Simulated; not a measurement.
# Ca2W2Cl8, r2SCAN: a self-consistent calculation at fixed positions

Program: an electronic-structure code (development build), plane waves with its own PAW datasets. The cell is disordered. It was generated, and needn't be a real material.

## Input

Lengths are in Å, energies in eV and positions fractional. Keys for the starting density, mixing and convergence are left out.

```yaml
crystal:
  lattice:
    - [6.952325, -0.020069, 0.735709]
    - [0.181069, 7.233075, -1.779224]
    - [-0.016327, 0.057763, 6.954944]
  atoms:
    - { symbol: Ca, position: [0.093863, 0.978225, 0.532896] }
    - { symbol: Ca, position: [0.00572, 0.161836, 0.090728] }
    - { symbol: W, position: [0.559181, 0.51916, 0.425752] }
    - { symbol: W, position: [0.057987, 0.498898, 0.561605] }
    - { symbol: Cl, position: [0.689311, 0.967742, 0.809392] }
    - { symbol: Cl, position: [0.740007, 0.478908, 0.990527] }
    - { symbol: Cl, position: [0.453988, 0.093621, 0.153217] }
    - { symbol: Cl, position: [0.556334, 0.939891, 0.447043] }
    - { symbol: Cl, position: [0.369244, 0.251951, 0.807672] }
    - { symbol: Cl, position: [0.239376, 0.624565, 0.182619] }
    - { symbol: Cl, position: [0.474858, 0.693143, 0.883102] }
    - { symbol: Cl, position: [0.7261, 0.246015, 0.632291] }
kpoints:
  mp_grid: { grid: [3, 3, 3], shift: [0.5, 0.5, 0.0] }
magnetization:
  spin_polarized: false
scf:
  occupations: { method: fermi_dirac }
  lower_state_search: "off"
hamiltonian:
  pseudopotentials: { kind: paw }
  xc: r2scan
basis:
  ecutwfc: 500
```

## Result

- Free energy: -33099.8969 eV per cell, -2758.3247 eV per atom (its zero depends on the PAW datasets)
- Energy extrapolated to zero smearing: -33099.6898 eV per cell
- Valence electrons: 104
- k-points at the start of the run: 14
- Spin: not polarised

Electrons near each atom are the smooth valence density's integral over a sphere (radii in Å: Ca 1.40, W 1.40, Cl 1.28). The spheres may overlap, only waves up to 11 Å⁻¹ are summed, and the values aren't ionic charges.

| Atom | Electrons |
|---|---|
| Ca 1 | 8.18 |
| Ca 2 | 8.16 |
| W 3 | 11.55 |
| W 4 | 11.69 |
| Cl 5 | 6.14 |
| Cl 6 | 6.11 |
| Cl 7 | 6.10 |
| Cl 8 | 6.12 |
| Cl 9 | 6.13 |
| Cl 10 | 6.07 |
| Cl 11 | 6.07 |
| Cl 12 | 6.12 |

Long-wave Fourier components of the smooth valence density, as its integral over the cell times exp(-iG·r), in electrons:

| h k l | d, Å | Re | Im |
|---|---|---|---|
| 0 1 0 | 7.248 | -7.11 | -7.68 |
| 1 0 0 | 6.953 | -9.98 | 1.78 |
| 0 0 1 | 6.730 | -11.7 | 4.21 |
| 0 1 -1 | 5.624 | 3.30 | -6.42 |
| 1 0 1 | 5.111 | -10.8 | 2.12 |
| 1 1 0 | 5.070 | 4.31 | -6.31 |
| 1 -1 0 | 4.966 | -3.36 | 6.49 |
| 1 0 -1 | 4.601 | 2.14 | -0.67 |
| 1 -1 1 | 4.534 | 1.64 | 2.40 |
| 0 1 1 | 4.445 | 9.12 | -2.33 |
| 1 1 -1 | 4.227 | 4.17 | 1.10 |
| 1 1 1 | 3.893 | -7.55 | -9.50 |
| 0 2 0 | 3.624 | 20.9 | -11.3 |
| 1 -1 -1 | 3.613 | 3.77 | 4.86 |

This state isn't known to be the ground state.
